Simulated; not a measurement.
# Sb6Cu2Hf3Zr, PBE: a self-consistent calculation at fixed positions

Program: an electronic-structure code (development build), plane waves with its own PAW datasets. The cell is a crystal's, with a point defect. It was generated, and needn't be a real material.

## Input

Lengths are in Å, energies in eV and positions fractional. Keys for the starting density, mixing and convergence are left out.

```yaml
crystal:
  lattice:
    - [7.769758, 0.01024, 0.010898]
    - [0.00512, 3.868114, -0.001931]
    - [3.896822, 0.000888, 8.497258]
  atoms:
    - { symbol: Sb, position: [0.230584, 0.455847, 0.035353] }
    - { symbol: Sb, position: [0.754824, 0.499336, 0.013204] }
    - { symbol: Cu, position: [0.012938, 0.01329, 0.995857] }
    - { symbol: Cu, position: [0.495434, 0.013033, 0.003328] }
    - { symbol: Hf, position: [0.123396, 0.481169, 0.731618] }
    - { symbol: Zr, position: [0.645822, 0.545476, 0.715244] }
    - { symbol: Hf, position: [0.114022, 0.0294, 0.263174] }
    - { symbol: Hf, position: [0.604827, 0.978371, 0.26598] }
    - { symbol: Sb, position: [0.321002, 0.462796, 0.380576] }
    - { symbol: Sb, position: [0.797139, 0.481728, 0.383505] }
    - { symbol: Sb, position: [0.449727, 0.989481, 0.618833] }
    - { symbol: Sb, position: [0.936604, 0.955439, 0.632559] }
kpoints:
  mp_grid: { grid: [3, 5, 2], shift: [0.0, 0.0, 0.0] }
magnetization:
  spin_polarized: false
scf:
  occupations: { method: fermi_dirac }
  lower_state_search: "off"
hamiltonian:
  pseudopotentials: { kind: paw }
  xc: pbe
basis:
  ecutwfc: 420
```

## Result

- Free energy: -103507.5841 eV per cell, -8625.6320 eV per atom (its zero depends on the PAW datasets)
- Energy extrapolated to zero smearing: -103507.4735 eV per cell
- Valence electrons: 218
- k-points at the start of the run: 16
- Spin: not polarised

Electrons near each atom are the smooth valence density's integral over a sphere (radii in Å: Sb 1.40, Cu 1.40, Hf 1.40, Zr 1.40). The spheres may overlap, only waves up to 11 Å⁻¹ are summed, and the values aren't ionic charges.

| Atom | Electrons |
|---|---|
| Sb 1 | 13.38 |
| Sb 2 | 13.25 |
| Cu 3 | 18.61 |
| Cu 4 | 18.51 |
| Hf 5 | 23.97 |
| Zr 6 | 10.18 |
| Hf 7 | 24.11 |
| Hf 8 | 24.08 |
| Sb 9 | 13.35 |
| Sb 10 | 13.33 |
| Sb 11 | 13.32 |
| Sb 12 | 13.41 |

Long-wave Fourier components of the smooth valence density, as its integral over the cell times exp(-iG·r), in electrons:

| h k l | d, Å | Re | Im |
|---|---|---|---|
| 0 0 1 | 8.492 | 14.3 | -17.0 |
| 1 0 1 | 7.073 | 9.09 | 11.1 |
| 1 0 0 | 7.058 | 9.58 | -9.66 |
| 1 0 2 | 4.582 | -13.3 | 5.99 |
| 1 0 -1 | 4.569 | -1.60 | -15.3 |
| 0 0 2 | 4.246 | -12.8 | -7.21 |
| 2 0 1 | 3.885 | -1.87 | -0.49 |
| 0 1 0 | 3.868 | 23.3 | -6.86 |
| 2 0 2 | 3.537 | 3.09 | 37.6 |
| 2 0 0 | 3.529 | 17.5 | -40.1 |
| 0 1 -1 | 3.521 | 18.7 | 27.3 |
| 0 1 1 | 3.519 | 6.41 | -37.7 |
| 1 1 1 | 3.397 | -12.2 | -10.6 |
| 1 1 0 | 3.396 | -22.5 | -0.31 |

This state isn't known to be the ground state.
